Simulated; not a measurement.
# Ni2Bi2As2O10Fe, PBE: a self-consistent calculation at fixed positions

Program: an electronic-structure code (development build), plane waves with its own PAW datasets. The cell is a crystal's, with a point defect. It was generated, and needn't be a real material.

## Input

Lengths are in Å, energies in eV and positions fractional. Keys for the starting density, mixing and convergence are left out.

```yaml
crystal:
  lattice:
    - [6.757606, 0.005919, 0.008182]
    - [-2.475844, 6.362308, 0.035909]
    - [-0.492479, -1.859914, 4.855554]
  atoms:
    - { symbol: Ni, position: [0.362756, 0.738867, 0.833147] }
    - { symbol: Ni, position: [0.63434, 0.27089, 0.170898] }
    - { symbol: Bi, position: [0.238547, 0.963788, 0.406275] }
    - { symbol: Bi, position: [0.766408, 0.031227, 0.590765] }
    - { symbol: As, position: [0.184081, 0.387816, 0.154097] }
    - { symbol: As, position: [0.812053, 0.622476, 0.849151] }
    - { symbol: O, position: [0.501689, 0.049678, 0.768026] }
    - { symbol: O, position: [0.504497, 0.953815, 0.231702] }
    - { symbol: O, position: [0.225258, 0.621661, 0.404368] }
    - { symbol: O, position: [0.772271, 0.381357, 0.58279] }
    - { symbol: O, position: [0.231567, 0.418261, 0.855223] }
    - { symbol: O, position: [0.757562, 0.572977, 0.114662] }
    - { symbol: O, position: [0.916304, 0.195132, 0.075204] }
    - { symbol: O, position: [0.077865, 0.785585, 0.922695] }
    - { symbol: O, position: [0.3466, 0.275845, 0.273655] }
    - { symbol: O, position: [0.652239, 0.726214, 0.730355] }
    - { symbol: Fe, position: [0.45468, 0.307988, 0.832089] }
kpoints:
  mp_grid: { grid: [3, 3, 4], shift: [0.0, 0.5, 0.0] }
magnetization:
  spin_polarized: false
scf:
  occupations: { method: fermi_dirac }
  lower_state_search: "off"
hamiltonian:
  pseudopotentials: { kind: paw }
  xc: pbe
basis:
  ecutwfc: 420
```

## Result

- Free energy: -56325.9485 eV per cell, -3313.2911 eV per atom (its zero depends on the PAW datasets)
- Energy extrapolated to zero smearing: -56325.6520 eV per cell
- Valence electrons: 172
- k-points at the start of the run: 19
- Spin: not polarised

Electrons near each atom are the smooth valence density's integral over a sphere (radii in Å: Ni 1.38, Bi 1.40, As 1.40, O 0.95, Fe 1.40). The spheres may overlap, only waves up to 11 Å⁻¹ are summed, and the values aren't ionic charges.

| Atom | Electrons |
|---|---|
| Ni 1 | 17.58 |
| Ni 2 | 17.85 |
| Bi 3 | 12.94 |
| Bi 4 | 12.76 |
| As 5 | 16.83 |
| As 6 | 17.52 |
| O 7 | 5.80 |
| O 8 | 5.69 |
| O 9 | 5.84 |
| O 10 | 5.77 |
| O 11 | 5.82 |
| O 12 | 5.93 |
| O 13 | 5.73 |
| O 14 | 5.81 |
| O 15 | 5.78 |
| O 16 | 5.84 |
| Fe 17 | 16.47 |

Long-wave Fourier components of the smooth valence density, as its integral over the cell times exp(-iG·r), in electrons:

| h k l | d, Å | Re | Im |
|---|---|---|---|
| 1 0 0 | 6.140 | -28.6 | -3.79 |
| 0 1 0 | 5.957 | -9.80 | -12.5 |
| 1 -1 0 | 5.560 | -15.6 | -11.8 |
| 0 0 1 | 4.867 | 25.3 | 11.9 |
| 0 1 -1 | 4.657 | 3.58 | -1.66 |
| 1 0 -1 | 4.313 | 4.09 | 9.50 |
| 1 -1 1 | 3.915 | 1.73 | 2.01 |
| 1 1 0 | 3.603 | 1.40 | 12.8 |
| 1 1 -1 | 3.535 | -6.79 | 6.28 |
| 1 0 1 | 3.456 | -12.7 | -10.8 |
| 1 -1 -1 | 3.453 | 8.00 | -12.5 |
| 2 -1 0 | 3.341 | 30.0 | 10.9 |
| 1 -2 0 | 3.253 | -6.95 | 12.0 |
| 0 1 1 | 3.250 | -50.1 | -7.48 |

This state isn't known to be the ground state.
